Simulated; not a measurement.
# AsRhMn, r2SCAN: a self-consistent calculation at fixed positions

Program: an electronic-structure code (development build), plane waves with its own PAW datasets. The cell is a known structure type with other elements put in, then strained and with its atoms displaced. It was generated, and needn't be a real material.

## Input

Lengths are in Å, energies in eV and positions fractional. Keys for the starting density, mixing and convergence are left out.

```yaml
crystal:
  lattice:
    - [0.001718, 2.975602, 2.97653]
    - [2.983529, 0.000366, 2.977882]
    - [2.987166, 2.980591, -0.003271]
  atoms:
    - { symbol: As, position: [0.015119, 0.971972, 0.02476] }
    - { symbol: Rh, position: [0.267826, 0.230215, 0.276203] }
    - { symbol: Mn, position: [0.478383, 0.489153, 0.49278] }
kpoints:
  mp_grid: { grid: [5, 5, 5], shift: [0.0, 0.5, 0.5] }
magnetization:
  spin_polarized: false
scf:
  occupations: { method: fermi_dirac }
  lower_state_search: "off"
hamiltonian:
  pseudopotentials: { kind: paw }
  xc: r2scan
basis:
  ecutwfc: 500
```

## Result

- Free energy: -15182.4597 eV per cell, -5060.8199 eV per atom (its zero depends on the PAW datasets)
- Energy extrapolated to zero smearing: -15182.3567 eV per cell
- Valence electrons: 47
- k-points at the start of the run: 63
- Spin: not polarised

Electrons near each atom are the smooth valence density's integral over a sphere (radii in Å: As 1.40, Rh 1.40, Mn 1.40). The spheres may overlap, only waves up to 11 Å⁻¹ are summed, and the values aren't ionic charges.

| Atom | Electrons |
|---|---|
| As 1 | 14.13 |
| Rh 2 | 16.46 |
| Mn 3 | 14.36 |

Long-wave Fourier components of the smooth valence density, as the integral over the cell of the density times exp(-iG·r), in electrons:

| h k l | d, Å | Re | Im |
|---|---|---|---|
| 0 0 1 | 3.446 | -2.39 | -13.9 |
| 1 1 1 | 3.441 | 1.80 | 8.15 |
| 0 1 0 | 3.441 | 1.00 | -10.6 |
| 1 0 0 | 3.438 | -1.60 | -14.3 |
| 0 1 1 | 2.985 | 9.61 | 1.82 |
| 1 1 0 | 2.979 | 9.42 | 2.79 |
| 1 0 1 | 2.978 | 9.58 | 2.34 |
| 1 1 2 | 2.110 | 21.7 | -1.64 |
| 1 0 -1 | 2.109 | 22.6 | 1.55 |
| 1 2 1 | 2.108 | 22.1 | 3.03 |
| 0 1 -1 | 2.108 | 21.8 | 4.65 |
| 1 -1 0 | 2.106 | 22.1 | -3.14 |
| 2 1 1 | 2.104 | 21.6 | -0.16 |
| 0 1 2 | 1.800 | 0.83 | 3.41 |

This state isn't known to be the ground state. Spin polarisation was switched off, and a magnetic state may lie much lower.
